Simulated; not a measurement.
# Mg2V4O8, a composed functional: a self-consistent calculation at fixed positions

Program: an electronic-structure code (development build), plane waves with its own PAW datasets. The cell matches entry 9012338 of the Crystallography Open Database, at 1.005 times its volume per atom.

## Input

Lengths are in Å, energies in eV and positions fractional. Keys for the starting density, mixing and convergence are left out.

```yaml
crystal:
  lattice:
    - [0.0, 4.21699115, 4.21699115]
    - [4.21699115, 0.0, 4.21699115]
    - [4.21699115, 4.21699115, 0.0]
  atoms:
    - { symbol: Mg, position: [0.0, 0.0, 0.0] }
    - { symbol: Mg, position: [0.25, 0.25, 0.25] }
    - { symbol: V, position: [0.625, 0.625, 0.625] }
    - { symbol: V, position: [0.125, 0.625, 0.625] }
    - { symbol: V, position: [0.625, 0.625, 0.125] }
    - { symbol: V, position: [0.625, 0.125, 0.625] }
    - { symbol: O, position: [0.384, 0.384, 0.384] }
    - { symbol: O, position: [0.402, 0.866, 0.866] }
    - { symbol: O, position: [0.384, 0.384, 0.848] }
    - { symbol: O, position: [0.866, 0.402, 0.866] }
    - { symbol: O, position: [0.848, 0.384, 0.384] }
    - { symbol: O, position: [0.866, 0.866, 0.866] }
    - { symbol: O, position: [0.384, 0.848, 0.384] }
    - { symbol: O, position: [0.866, 0.866, 0.402] }
kpoints:
  mp_grid: { grid: [4, 4, 4], shift: [0.0, 0.0, 0.0] }
magnetization:
  spin_polarized: false
scf:
  occupations: { method: gaussian, width: 0.1088 }
  lower_state_search: "off"
hamiltonian:
  pseudopotentials: { kind: paw }
  xc:
    exchange: { pbe: { weight: 1.0, kappa: 1.195, mu: 0.1524 } }
    correlation: pbesol
basis:
  ecutwfc: 420
```

## Result

- Free energy: -19944.6844 eV per cell, -1424.6203 eV per atom (its zero depends on the PAW datasets)
- Energy extrapolated to zero smearing: -19944.6463 eV per cell
- Valence electrons: 120
- k-points at the start of the run: 8
- Spin: not polarised

Electrons near each atom are the smooth valence density's integral over a sphere (radii in Å: Mg 1.40, V 1.40, O 0.95). The spheres may overlap, only waves up to 11 Å⁻¹ are summed, and the values aren't ionic charges.

| Atom | Electrons |
|---|---|
| Mg 1 | 9.86 |
| Mg 2 | 9.86 |
| V 3 | 12.76 |
| V 4 | 12.76 |
| V 5 | 12.76 |
| V 6 | 12.76 |
| O 7 | 5.74 |
| O 8 | 5.74 |
| O 9 | 5.74 |
| O 10 | 5.74 |
| O 11 | 5.74 |
| O 12 | 5.74 |
| O 13 | 5.74 |
| O 14 | 5.74 |

Long-wave Fourier components of the smooth valence density, as its integral over the cell times exp(-iG·r), in electrons:

| h k l | d, Å | Re | Im |
|---|---|---|---|
| 0 0 1 | 4.869 | -9.19 | 9.19 |
| 0 1 0 | 4.869 | -9.19 | 9.19 |
| 1 0 0 | 4.869 | -9.19 | 9.19 |
| 1 1 1 | 4.869 | -9.19 | -9.19 |
| 0 1 -1 | 2.982 | 14.5 | 0.00 |
| 1 0 -1 | 2.982 | 14.5 | 0.00 |
| 1 1 2 | 2.982 | 14.5 | 0.00 |
| 1 2 1 | 2.982 | 14.5 | 0.00 |
| 1 -1 0 | 2.982 | 14.5 | 0.00 |
| 2 1 1 | 2.982 | 14.5 | 0.00 |
| 0 1 2 | 2.543 | 16.3 | 16.3 |
| 0 2 1 | 2.543 | 16.3 | 16.3 |
| 1 0 2 | 2.543 | 16.3 | 16.3 |
| 1 1 -1 | 2.543 | 16.3 | -16.3 |

This state isn't known to be the ground state.
